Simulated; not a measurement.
# LiBC4N3, a composed functional: a self-consistent calculation at fixed positions

Program: an electronic-structure code (development build), plane waves with its own PAW datasets. The cell is a crystal's, with a point defect. It was generated, and needn't be a real material.

## Input

Lengths are in Å, energies in eV and positions fractional. Keys for the starting density, mixing and convergence are left out.

```yaml
crystal:
  lattice:
    - [5.626282, -0.020179, 0.016425]
    - [-0.020179, 5.662223, 0.004644]
    - [0.016425, 0.004644, 5.659798]
  atoms:
    - { symbol: Li, position: [0.50137, 0.499921, 0.497326] }
    - { symbol: B, position: [0.00083, 0.998341, 0.998065] }
    - { symbol: C, position: [0.837619, 0.171521, 0.16987] }
    - { symbol: C, position: [0.16421, 0.168719, 0.838007] }
    - { symbol: C, position: [0.16485, 0.833945, 0.162169] }
    - { symbol: C, position: [0.832126, 0.838265, 0.833267] }
    - { symbol: "N", position: [0.712133, 0.287157, 0.289199] }
    - { symbol: "N", position: [0.288445, 0.291306, 0.709603] }
    - { symbol: "N", position: [0.286539, 0.713177, 0.294706] }
kpoints:
  mp_grid: { grid: [3, 3, 3], shift: [0.5, 0.5, 0.0] }
magnetization:
  spin_polarized: false
scf:
  occupations: { method: fermi_dirac, width: 0.0886 }
  lower_state_search: "off"
hamiltonian:
  pseudopotentials: { kind: paw }
  xc: { exchange: r2scan, correlation: pbe }
total_charge: -1
basis:
  ecutwfc: 500
```

## Result

- Free energy: -2515.8596 eV per cell, -279.5400 eV per atom (its zero depends on the PAW datasets)
- Energy extrapolated to zero smearing: -2515.7421 eV per cell
- Valence electrons: 38
- k-points at the start of the run: 14
- Spin: not polarised

Electrons near each atom are the smooth valence density's integral over a sphere (radii in Å: Li 1.40, B 1.15, C 1.06, N 1.02). The spheres may overlap, only waves up to 11 Å⁻¹ are summed, and the values aren't ionic charges.

| Atom | Electrons |
|---|---|
| Li 1 | 2.90 |
| B 2 | 3.82 |
| C 3 | 4.64 |
| C 4 | 4.52 |
| C 5 | 4.48 |
| C 6 | 3.43 |
| N 7 | 5.31 |
| N 8 | 5.21 |
| N 9 | 5.18 |

Long-wave Fourier components of the smooth valence density, as its integral over the cell times exp(-iG·r), in electrons:

| h k l | d, Å | Re | Im |
|---|---|---|---|
| 0 1 0 | 5.662 | 3.42 | -4.26 |
| 0 0 1 | 5.660 | 3.28 | -4.17 |
| 1 0 0 | 5.626 | 3.62 | -4.16 |
| 0 1 1 | 4.006 | 11.0 | 1.99 |
| 1 -1 0 | 4.005 | 3.85 | 0.16 |
| 1 0 1 | 4.002 | 11.2 | 2.00 |
| 0 1 -1 | 3.999 | 4.19 | -0.09 |
| 1 0 -1 | 3.978 | 3.99 | 0.09 |
| 1 1 0 | 3.977 | 11.1 | 2.06 |
| 1 -1 1 | 3.274 | 1.59 | 16.1 |
| 1 -1 -1 | 3.265 | 1.99 | -16.1 |
| 1 1 1 | 3.262 | -2.27 | -17.1 |
| 1 1 -1 | 3.246 | 1.69 | 15.8 |
| 0 2 0 | 2.831 | -9.71 | 1.88 |

This state isn't known to be the ground state.
